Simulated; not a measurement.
# W2Zr6Fe, a composed functional: a self-consistent calculation at fixed positions

Program: an electronic-structure code (development build), plane waves with its own PAW datasets. The cell is a known structure type with other elements put in, at an estimated volume. It was generated, and needn't be a real material.

## Input

Lengths are in Å, energies in eV and positions fractional. Keys for the starting density, mixing and convergence are left out.

```yaml
crystal:
  lattice:
    - [7.224373, 0.0, 0.0]
    - [-3.612186, 6.256494, 0.0]
    - [0.0, 0.0, 3.379606]
  atoms:
    - { symbol: W, position: [0.3333, 0.6667, 0.5] }
    - { symbol: W, position: [0.6667, 0.3333, 0.5] }
    - { symbol: Zr, position: [0.5961, 0.0, 0.0] }
    - { symbol: Zr, position: [0.4039, 0.4039, 0.0] }
    - { symbol: Zr, position: [0.0, 0.5961, 0.0] }
    - { symbol: Zr, position: [0.2428, 0.0, 0.5] }
    - { symbol: Zr, position: [0.7572, 0.7572, 0.5] }
    - { symbol: Zr, position: [0.0, 0.2428, 0.5] }
    - { symbol: Fe, position: [0.0, 0.0, 0.0] }
kpoints:
  mp_grid: { grid: [3, 3, 5], shift: [0.0, 0.0, 0.0] }
magnetization:
  spin_polarized: false
scf:
  occupations: { method: fermi_dirac }
  lower_state_search: "off"
hamiltonian:
  pseudopotentials: { kind: paw }
  xc: { exchange: b88, correlation: pbe }
basis:
  ecutwfc: 420
```

## Result

- Free energy: -50517.2832 eV per cell, -5613.0315 eV per atom (its zero depends on the PAW datasets)
- Energy extrapolated to zero smearing: -50517.1390 eV per cell
- Valence electrons: 116
- k-points at the start of the run: 12
- Spin: not polarised

Electrons near each atom are the smooth valence density's integral over a sphere (radii in Å: W 1.40, Zr 1.40, Fe 1.40). The spheres may overlap, only waves up to 11 Å⁻¹ are summed, and the values aren't ionic charges.

| Atom | Electrons |
|---|---|
| W 1 | 12.82 |
| W 2 | 12.82 |
| Zr 3 | 10.43 |
| Zr 4 | 10.43 |
| Zr 5 | 10.43 |
| Zr 6 | 10.58 |
| Zr 7 | 10.58 |
| Zr 8 | 10.58 |
| Fe 9 | 16.70 |

Long-wave Fourier components of the smooth valence density, as its integral over the cell times exp(-iG·r), in electrons:

| h k l | d, Å | Re | Im |
|---|---|---|---|
| 1 0 0 | 6.256 | 7.23 | 0.00 |
| 0 1 0 | 6.256 | 7.23 | 0.00 |
| 1 -1 0 | 6.256 | 7.22 | 0.00 |
| 1 1 0 | 3.612 | 14.6 | 1.20 |
| 1 -2 0 | 3.612 | 14.6 | 1.20 |
| 2 -1 0 | 3.612 | 14.6 | -1.20 |
| 0 0 1 | 3.380 | -4.64 | 0.00 |
| 2 0 0 | 3.128 | 8.59 | 0.00 |
| 0 2 0 | 3.128 | 8.59 | 0.00 |
| 2 -2 0 | 3.128 | 8.61 | 0.00 |
| 0 1 1 | 2.974 | 8.59 | 0.00 |
| 0 1 -1 | 2.974 | 8.59 | 0.00 |
| 1 0 1 | 2.974 | 8.59 | 0.00 |
| 1 0 -1 | 2.974 | 8.59 | 0.00 |

This state isn't known to be the ground state.
